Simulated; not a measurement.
# Li12Cl11S, PBE: a self-consistent calculation at fixed positions

Program: an electronic-structure code (development build), plane waves with its own PAW datasets. The cell is a crystal's, with a point defect. It was generated, and needn't be a real material.

## Input

Lengths are in Å, energies in eV and positions fractional. Keys for the starting density, mixing and convergence are left out.

```yaml
crystal:
  lattice:
    - [0.0, 5.12025567, 5.12025567]
    - [5.12025567, 0.0, 5.12025567]
    - [7.68038351, 7.68038351, 0.0]
  atoms:
    - { symbol: Li, position: [0.0, 0.0, 0.0] }
    - { symbol: Li, position: [0.0, 0.0, 0.333333333] }
    - { symbol: Li, position: [0.996993851, 0.996993851, 0.668670766] }
    - { symbol: Li, position: [0.996993851, 0.503006149, 0.9979959] }
    - { symbol: Li, position: [0.0, 0.5, 0.333333333] }
    - { symbol: Li, position: [0.996993851, 0.503006149, 0.668670766] }
    - { symbol: Li, position: [0.503006149, 0.996993851, 0.9979959] }
    - { symbol: Li, position: [0.5, 0.0, 0.333333333] }
    - { symbol: Li, position: [0.503006149, 0.996993851, 0.668670766] }
    - { symbol: Li, position: [0.503006149, 0.503006149, 0.9979959] }
    - { symbol: Li, position: [0.5, 0.5, 0.333333333] }
    - { symbol: Li, position: [0.5, 0.5, 0.666666667] }
    - { symbol: Cl, position: [0.25, 0.25, 0.166666667] }
    - { symbol: Cl, position: [0.25, 0.25, 0.5] }
    - { symbol: Cl, position: [0.25, 0.25, 0.833333333] }
    - { symbol: Cl, position: [0.25, 0.75, 0.166666667] }
    - { symbol: Cl, position: [0.25, 0.75, 0.5] }
    - { symbol: Cl, position: [0.25, 0.75, 0.833333333] }
    - { symbol: Cl, position: [0.75, 0.25, 0.166666667] }
    - { symbol: Cl, position: [0.75, 0.25, 0.5] }
    - { symbol: Cl, position: [0.75, 0.25, 0.833333333] }
    - { symbol: Cl, position: [0.75, 0.75, 0.166666667] }
    - { symbol: Cl, position: [0.75, 0.75, 0.5] }
    - { symbol: S, position: [0.75, 0.75, 0.833333333], spin: 1.0 }
kpoints:
  mp_grid: { grid: [3, 3, 2], shift: [0.5, 0.5, 0.5] }
magnetization:
  spin_polarized: true
scf:
  occupations: { method: fermi_dirac, width: 0.0738 }
hamiltonian:
  pseudopotentials: { kind: paw }
  xc: pbe
basis:
  ecutwfc: 420
```

## Result

- Free energy: -15273.3366 eV per cell, -636.3890 eV per atom (its zero depends on the PAW datasets)
- Energy extrapolated to zero smearing: -15273.2859 eV per cell
- Valence electrons: 119
- k-points at the start of the run: 6
- Spin: collinear
- Total spin moment of the cell: about 1.0 μB

Electrons near each atom are the smooth valence density's integral over a sphere (radii in Å: Li 1.40, Cl 1.28, S 1.32). The spheres may overlap, only waves up to 11 Å⁻¹ are summed, and the values aren't ionic charges. The spin moments are the program's own, from other spheres that don't overlap.

| Atom | Electrons | Spin moment, μB |
|---|---|---|
| Li 1 | 2.66 | 0.00 |
| Li 2 | 2.66 | 0.00 |
| Li 3 | 2.69 | 0.01 |
| Li 4 | 2.69 | 0.01 |
| Li 5 | 2.66 | 0.00 |
| Li 6 | 2.69 | 0.01 |
| Li 7 | 2.69 | 0.01 |
| Li 8 | 2.66 | 0.00 |
| Li 9 | 2.69 | 0.01 |
| Li 10 | 2.69 | 0.01 |
| Li 11 | 2.66 | 0.00 |
| Li 12 | 2.66 | 0.00 |
| Cl 13 | 6.27 | 0.00 |
| Cl 14 | 6.27 | 0.00 |
| Cl 15 | 6.26 | 0.04 |
| Cl 16 | 6.27 | 0.01 |
| Cl 17 | 6.27 | 0.01 |
| Cl 18 | 6.26 | 0.04 |
| Cl 19 | 6.27 | 0.01 |
| Cl 20 | 6.27 | 0.01 |
| Cl 21 | 6.26 | 0.04 |
| Cl 22 | 6.27 | 0.01 |
| Cl 23 | 6.27 | 0.01 |
| S 24 | 5.19 | 0.51 |

Long-wave Fourier components of the smooth valence density, as its integral over the cell times exp(-iG·r), in electrons:

| h k l | d, Å | Re | Im |
|---|---|---|---|
| 0 0 1 | 8.868 | -0.42 | -0.72 |
| 1 1 1 | 6.271 | 0.38 | 0.66 |
| 1 0 1 | 5.912 | 0.74 | -0.43 |
| 0 1 1 | 5.912 | 0.74 | -0.43 |
| 1 0 0 | 5.912 | 0.00 | -0.71 |
| 0 1 0 | 5.912 | 0.00 | -0.71 |
| 1 1 2 | 5.120 | -0.36 | 0.63 |
| 1 1 0 | 5.120 | 0.95 | 0.00 |
| 0 0 2 | 4.434 | 0.37 | -0.65 |
| 0 1 2 | 4.302 | 0.90 | 0.52 |
| 1 0 2 | 4.302 | 0.90 | 0.52 |
| 0 1 -1 | 4.302 | -0.71 | -0.41 |
| 1 0 -1 | 4.302 | -0.71 | -0.41 |
| 1 1 3 | 3.621 | -0.97 | 0.00 |

This state isn't known to be the ground state.
